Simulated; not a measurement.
# Cu4Na4Te4, PBE: a self-consistent calculation at fixed positions

Program: an electronic-structure code (development build), plane waves with its own PAW datasets. The cell is strained, with displaced atoms. It was generated, and needn't be a real material.

## Input

Lengths are in Å, energies in eV and positions fractional. Keys for the starting density, mixing and convergence are left out.

```yaml
crystal:
  lattice:
    - [4.411167, -0.010245, -7.233812]
    - [0.003041, 4.490342, 0.008185]
    - [4.438332, 0.016328, 7.250547]
  atoms:
    - { symbol: Cu, position: [0.117939, 0.24716, 0.63275] }
    - { symbol: Cu, position: [0.620468, 0.238106, 0.12055] }
    - { symbol: Cu, position: [0.374419, 0.755625, 0.878757] }
    - { symbol: Cu, position: [0.874849, 0.743883, 0.376229] }
    - { symbol: Na, position: [0.065313, 0.230139, 0.232497] }
    - { symbol: Na, position: [0.536875, 0.261883, 0.691945] }
    - { symbol: Na, position: [0.465373, 0.762762, 0.291211] }
    - { symbol: Na, position: [0.97423, 0.75037, 0.801356] }
    - { symbol: Te, position: [0.266901, 0.244879, 0.972489] }
    - { symbol: Te, position: [0.774952, 0.258072, 0.495442] }
    - { symbol: Te, position: [0.236061, 0.746826, 0.509492] }
    - { symbol: Te, position: [0.72949, 0.736328, 0.997753] }
kpoints:
  mp_grid: { grid: [3, 4, 3], shift: [0.0, 0.5, 0.5] }
magnetization:
  spin_polarized: false
scf:
  occupations: { method: methfessel_paxton, width: 0.0566 }
  lower_state_search: "off"
hamiltonian:
  pseudopotentials: { kind: paw }
  xc: pbe
basis:
  ecutwfc: 420
```

## Result

- Free energy: -60371.7045 eV per cell, -5030.9754 eV per atom (its zero depends on the PAW datasets)
- Energy extrapolated to zero smearing: -60371.7045 eV per cell
- Valence electrons: 176
- k-points at the start of the run: 18
- Spin: not polarised

Electrons near each atom are the smooth valence density's integral over a sphere (radii in Å: Cu 1.40, Na 1.40, Te 1.40). The spheres may overlap, only waves up to 11 Å⁻¹ are summed, and the values aren't ionic charges.

| Atom | Electrons |
|---|---|
| Cu 1 | 18.45 |
| Cu 2 | 18.32 |
| Cu 3 | 18.41 |
| Cu 4 | 18.33 |
| Na 5 | 8.22 |
| Na 6 | 8.22 |
| Na 7 | 8.27 |
| Na 8 | 8.28 |
| Te 9 | 14.23 |
| Te 10 | 14.18 |
| Te 11 | 14.15 |
| Te 12 | 14.12 |

Long-wave Fourier components of the smooth valence density, as the integral over the cell of the density times exp(-iG·r), in electrons:

| h k l | d, Å | Re | Im |
|---|---|---|---|
| 0 0 1 | 7.564 | -0.54 | 3.28 |
| 1 0 0 | 7.539 | -0.02 | -1.83 |
| 1 0 -1 | 7.242 | -66.0 | -2.39 |
| 0 1 0 | 4.490 | 0.97 | 0.09 |
| 1 0 1 | 4.425 | -3.88 | 0.31 |
| 1 0 -2 | 4.245 | -5.30 | 0.42 |
| 2 0 -1 | 4.232 | -0.96 | -1.55 |
| 0 1 1 | 3.866 | 3.45 | 0.00 |
| 1 -1 0 | 3.859 | -0.10 | -1.84 |
| 1 1 0 | 3.857 | -1.32 | -3.16 |
| 0 1 -1 | 3.856 | 0.28 | 3.38 |
| 1 -1 -1 | 3.822 | 19.4 | -2.41 |
| 1 1 -1 | 3.810 | -21.0 | -0.01 |
| 0 0 2 | 3.782 | 20.0 | 5.05 |

This state isn't known to be the ground state.
